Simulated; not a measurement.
# Mo2Co6, r2SCAN: a self-consistent calculation at fixed positions

Program: an electronic-structure code (development build), plane waves with its own PAW datasets. The cell matches entry 2310283 of the Crystallography Open Database, at 0.999 times its volume per atom.

## Input

Lengths are in Å, energies in eV and positions fractional. Keys for the starting density, mixing and convergence are left out.

```yaml
crystal:
  lattice:
    - [5.12355, 0.0, 0.0]
    - [-2.561775, 4.437127, 0.0]
    - [0.0, 0.0, 4.111737]
  atoms:
    - { symbol: Mo, position: [0.3333, 0.6667, 0.25] }
    - { symbol: Mo, position: [0.6666, 0.3333, 0.75] }
    - { symbol: Co, position: [0.8373, 0.6746, 0.25] }
    - { symbol: Co, position: [0.1627, 0.8373, 0.75] }
    - { symbol: Co, position: [0.3254, 0.1627, 0.25] }
    - { symbol: Co, position: [0.1627, 0.3254, 0.75] }
    - { symbol: Co, position: [0.8373, 0.1627, 0.25] }
    - { symbol: Co, position: [0.6746, 0.8373, 0.75] }
kpoints:
  mp_grid: { grid: [4, 4, 5], shift: [0.0, 0.0, 0.5] }
magnetization:
  spin_polarized: false
scf:
  occupations: { method: fermi_dirac }
  lower_state_search: "off"
hamiltonian:
  pseudopotentials: { kind: paw }
  xc: r2scan
basis:
  ecutwfc: 500
```

## Result

- Free energy: -40723.1678 eV per cell, -5090.3960 eV per atom (its zero depends on the PAW datasets)
- Energy extrapolated to zero smearing: -40723.0310 eV per cell
- Valence electrons: 130
- k-points at the start of the run: 21
- Spin: not polarised

Electrons near each atom are the smooth valence density's integral over a sphere (radii in Å: Mo 1.40, Co 1.39). The spheres may overlap, only waves up to 11 Å⁻¹ are summed, and the values aren't ionic charges.

| Atom | Electrons |
|---|---|
| Mo 1 | 12.94 |
| Mo 2 | 12.94 |
| Co 3 | 17.18 |
| Co 4 | 17.18 |
| Co 5 | 17.18 |
| Co 6 | 17.18 |
| Co 7 | 17.18 |
| Co 8 | 17.18 |

Long-wave Fourier components of the smooth valence density, as its integral over the cell times exp(-iG·r), in electrons:

| h k l | d, Å | Re | Im |
|---|---|---|---|
| 0 1 0 | 4.437 | 6.79 | 0.00 |
| 1 0 0 | 4.437 | 6.78 | 0.00 |
| 1 -1 0 | 4.437 | 6.78 | 0.00 |
| 0 1 1 | 3.016 | -7.34 | 0.00 |
| 0 1 -1 | 3.016 | 7.34 | 0.00 |
| 1 0 1 | 3.016 | 7.35 | 0.00 |
| 1 0 -1 | 3.016 | -7.35 | 0.00 |
| 1 -1 1 | 3.016 | -7.35 | 0.00 |
| 1 -1 -1 | 3.016 | 7.35 | 0.00 |
| 1 1 0 | 2.562 | -10.2 | 0.00 |
| 1 -2 0 | 2.562 | -10.2 | 0.00 |
| 2 -1 0 | 2.562 | -10.2 | 0.01 |
| 0 2 0 | 2.219 | -36.2 | 0.00 |
| 2 0 0 | 2.219 | -36.2 | 0.00 |

This state isn't known to be the ground state.
